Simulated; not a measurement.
# O3SrHf, r2SCAN: a self-consistent calculation at fixed positions

Program: an electronic-structure code (development build), plane waves with its own PAW datasets. The cell is a slab in vacuum. It was generated, and needn't be a real material.

## Input

Lengths are in Å, energies in eV and positions fractional. Keys for the starting density, mixing and convergence are left out.

```yaml
crystal:
  lattice:
    - [9.249687, 0.0, 0.0]
    - [-0.170598, 4.154519, 0.0]
    - [0.0, 0.0, 18.06482095]
  atoms:
    - { symbol: O, position: [0.103792, 0.019878, 0.47052778] }
    - { symbol: O, position: [0.799119, 0.984573, 0.52347099] }
    - { symbol: O, position: [0.309071, 0.519825, 0.52744105] }
    - { symbol: Sr, position: [0.610224, 0.531999, 0.47337561] }
    - { symbol: Hf, position: [0.325965, 0.021683, 0.52947223] }
kpoints:
  mp_grid: { grid: [2, 4, 1], shift: [0.5, 0.5, 0.0] }
magnetization:
  spin_polarized: false
scf:
  occupations: { method: gaussian, width: 0.2263 }
  lower_state_search: "off"
hamiltonian:
  pseudopotentials: { kind: paw }
  xc: r2scan
efield:
  axis: 3
  dipole_correction: true
basis:
  ecutwfc: 500
```

## Result

- Free energy: -20987.8502 eV per cell, -4197.5700 eV per atom (its zero depends on the PAW datasets)
- Energy extrapolated to zero smearing: -20987.7275 eV per cell
- Valence electrons: 54
- k-points at the start of the run: 4
- Spin: not polarised

Electrons near each atom are the smooth valence density's integral over a sphere (radii in Å: O 0.95, Sr 1.40, Hf 1.40). The spheres may overlap, only waves up to 11 Å⁻¹ are summed, and the values aren't ionic charges.

| Atom | Electrons |
|---|---|
| O 1 | 5.30 |
| O 2 | 5.30 |
| O 3 | 5.66 |
| Sr 4 | 7.94 |
| Hf 5 | 23.80 |

Long-wave Fourier components of the smooth valence density, as its integral over the cell times exp(-iG·r), in electrons:

| h k l | d, Å | Re | Im |
|---|---|---|---|
| 0 0 1 | 18.065 | -52.5 | 3.93 |
| 1 0 0 | 9.242 | -13.2 | -19.5 |
| 0 0 2 | 9.032 | 48.1 | -7.54 |
| 1 0 1 | 8.228 | 16.8 | 17.0 |
| 1 0 -1 | 8.228 | 8.75 | 20.9 |
| 1 0 2 | 6.460 | -19.3 | -13.6 |
| 1 0 -2 | 6.460 | -3.95 | -21.2 |
| 0 0 3 | 6.022 | -41.6 | 10.6 |
| 1 0 3 | 5.045 | 20.6 | 9.77 |
| 1 0 -3 | 5.045 | -0.69 | 20.3 |
| 2 0 0 | 4.621 | -17.9 | 12.4 |
| 0 0 4 | 4.516 | 33.8 | -12.8 |
| 2 0 1 | 4.477 | 11.2 | -16.1 |
| 2 0 -1 | 4.477 | 23.7 | -8.07 |

This state isn't known to be the ground state.
